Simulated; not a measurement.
# SrGeO3, PBE0 with spin-orbit coupling: a self-consistent calculation at fixed positions

Program: an electronic-structure code (development build), plane waves with its own PAW datasets. The cell is strained, with displaced atoms. It was generated, and needn't be a real material.

## Input

Lengths are in Å, energies in eV and positions fractional. Keys for the starting density, mixing and convergence are left out.

```yaml
crystal:
  lattice:
    - [3.823604, -0.090942, -0.231506]
    - [-0.090942, 3.94823, -0.072941]
    - [-0.231506, -0.072941, 3.854113]
  atoms:
    - { symbol: Sr, position: [0.976778, 0.961099, 0.990166] }
    - { symbol: Ge, position: [0.487089, 0.47478, 0.507846] }
    - { symbol: O, position: [0.000377, 0.506235, 0.512855] }
    - { symbol: O, position: [0.482445, 0.004939, 0.485028] }
    - { symbol: O, position: [0.498897, 0.501526, 0.0017] }
kpoints:
  mp_grid: { grid: [3, 3, 3], shift: [0, 0, 0] }
magnetization:
  noncollinear: true
  spin_orbit: true
scf:
  occupations: { method: fermi_dirac }
hamiltonian:
  pseudopotentials: { kind: paw_fr }
  xc: pbe0
basis:
  ecutwfc: 420
```

## Result

The hybrid ran on the mesh above. Its free energy and density were then corrected to a 5×5×5 mesh, by adding the change that a PBE run showed between the two meshes.

- Free energy: -9545.7932 eV per cell, -1909.1586 eV per atom (its zero depends on the PAW datasets)
- Valence electrons: 42
- k-points at the start of the run: 14
- Spin: spinor wavefunctions, with every site's spin moment under 0.01 μB

Electrons near each atom are the smooth valence density's integral over a sphere (radii in Å: Sr 1.40, Ge 1.40, O 0.95). The spheres may overlap, only waves up to 11 Å⁻¹ are summed, and the values aren't ionic charges.

| Atom | Electrons |
|---|---|
| Sr 1 | 8.08 |
| Ge 2 | 13.99 |
| O 3 | 5.80 |
| O 4 | 5.78 |
| O 5 | 5.79 |

Long-wave Fourier components of the smooth valence density, as its integral over the cell times exp(-iG·r), in electrons:

| h k l | d, Å | Re | Im |
|---|---|---|---|
| 0 1 0 | 3.942 | -9.83 | -0.13 |
| 0 0 1 | 3.831 | -9.68 | 0.77 |
| 1 0 0 | 3.799 | -9.71 | -0.60 |
| 1 0 -1 | 2.878 | 9.04 | 1.23 |
| 1 -1 0 | 2.807 | 8.95 | -1.86 |
| 0 1 -1 | 2.807 | 8.72 | 3.42 |
| 0 1 1 | 2.692 | 8.40 | 1.52 |
| 1 1 0 | 2.670 | 8.07 | 3.48 |
| 1 0 1 | 2.547 | 8.12 | 2.21 |
| 1 -1 -1 | 2.332 | 6.14 | 0.44 |
| 1 1 -1 | 2.317 | 6.28 | -1.21 |
| 1 -1 1 | 2.202 | 5.36 | 1.59 |
| 1 1 1 | 2.082 | 4.41 | -0.24 |
| 0 2 0 | 1.971 | 17.8 | 2.82 |

This state isn't known to be the ground state.
